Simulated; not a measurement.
# Fe4F8Zn2, a composed functional: a self-consistent calculation at fixed positions

Program: an electronic-structure code (development build), plane waves with its own PAW datasets. The cell is a known structure type with other elements put in, at an estimated volume. It was generated, and needn't be a real material.

## Input

Lengths are in Å, energies in eV and positions fractional. Keys for the starting density, mixing and convergence are left out.

```yaml
crystal:
  lattice:
    - [0.0, 4.40443908, 4.40443908]
    - [4.40443908, 0.0, 4.40443908]
    - [4.40443908, 4.40443908, 0.0]
  atoms:
    - { symbol: Fe, position: [0.625, 0.625, 0.625] }
    - { symbol: Fe, position: [0.125, 0.625, 0.625] }
    - { symbol: Fe, position: [0.625, 0.625, 0.125] }
    - { symbol: Fe, position: [0.625, 0.125, 0.625] }
    - { symbol: F, position: [0.38, 0.38, 0.38] }
    - { symbol: F, position: [0.39, 0.87, 0.87] }
    - { symbol: F, position: [0.38, 0.38, 0.86] }
    - { symbol: F, position: [0.87, 0.39, 0.87] }
    - { symbol: F, position: [0.86, 0.38, 0.38] }
    - { symbol: F, position: [0.87, 0.87, 0.87] }
    - { symbol: F, position: [0.38, 0.86, 0.38] }
    - { symbol: F, position: [0.87, 0.87, 0.39] }
    - { symbol: Zn, position: [0.0, 0.0, 0.0] }
    - { symbol: Zn, position: [0.25, 0.25, 0.25] }
kpoints:
  mp_grid: { grid: [4, 4, 4], shift: [0.0, 0.0, 0.0] }
magnetization:
  spin_polarized: false
scf:
  occupations: { method: fermi_dirac, width: 0.1037 }
  lower_state_search: "off"
hamiltonian:
  pseudopotentials: { kind: paw }
  xc: { exchange: { slater: 0.83, rpw86: 0.17 }, correlation: pbesol }
basis:
  ecutwfc: 420
```

## Result

- Free energy: -30463.7735 eV per cell, -2175.9838 eV per atom (its zero depends on the PAW datasets)
- Energy extrapolated to zero smearing: -30463.1145 eV per cell
- Valence electrons: 144
- k-points at the start of the run: 8
- Spin: not polarised

Electrons near each atom are the smooth valence density's integral over a sphere (radii in Å: Fe 1.40, F 0.96, Zn 1.40). The spheres may overlap, only waves up to 11 Å⁻¹ are summed, and the values aren't ionic charges.

| Atom | Electrons |
|---|---|
| Fe 1 | 15.43 |
| Fe 2 | 15.43 |
| Fe 3 | 15.43 |
| Fe 4 | 15.43 |
| F 5 | 6.66 |
| F 6 | 6.66 |
| F 7 | 6.66 |
| F 8 | 6.66 |
| F 9 | 6.66 |
| F 10 | 6.66 |
| F 11 | 6.66 |
| F 12 | 6.66 |
| Zn 13 | 11.54 |
| Zn 14 | 11.54 |

Long-wave Fourier components of the smooth valence density, as its integral over the cell times exp(-iG·r), in electrons:

| h k l | d, Å | Re | Im |
|---|---|---|---|
| 0 0 1 | 5.086 | -11.2 | 11.2 |
| 0 1 0 | 5.086 | -11.2 | 11.2 |
| 1 0 0 | 5.086 | -11.2 | 11.2 |
| 1 1 1 | 5.086 | -11.2 | -11.2 |
| 0 1 -1 | 3.114 | 17.2 | 0.00 |
| 1 0 -1 | 3.114 | 17.2 | 0.00 |
| 1 1 2 | 3.114 | 17.2 | 0.00 |
| 1 2 1 | 3.114 | 17.2 | 0.00 |
| 1 -1 0 | 3.114 | 17.2 | 0.00 |
| 2 1 1 | 3.114 | 17.2 | 0.00 |
| 0 1 2 | 2.656 | 22.4 | 22.4 |
| 0 2 1 | 2.656 | 22.4 | 22.4 |
| 1 0 2 | 2.656 | 22.4 | 22.4 |
| 1 2 2 | 2.656 | 22.4 | -22.4 |

This state isn't known to be the ground state.
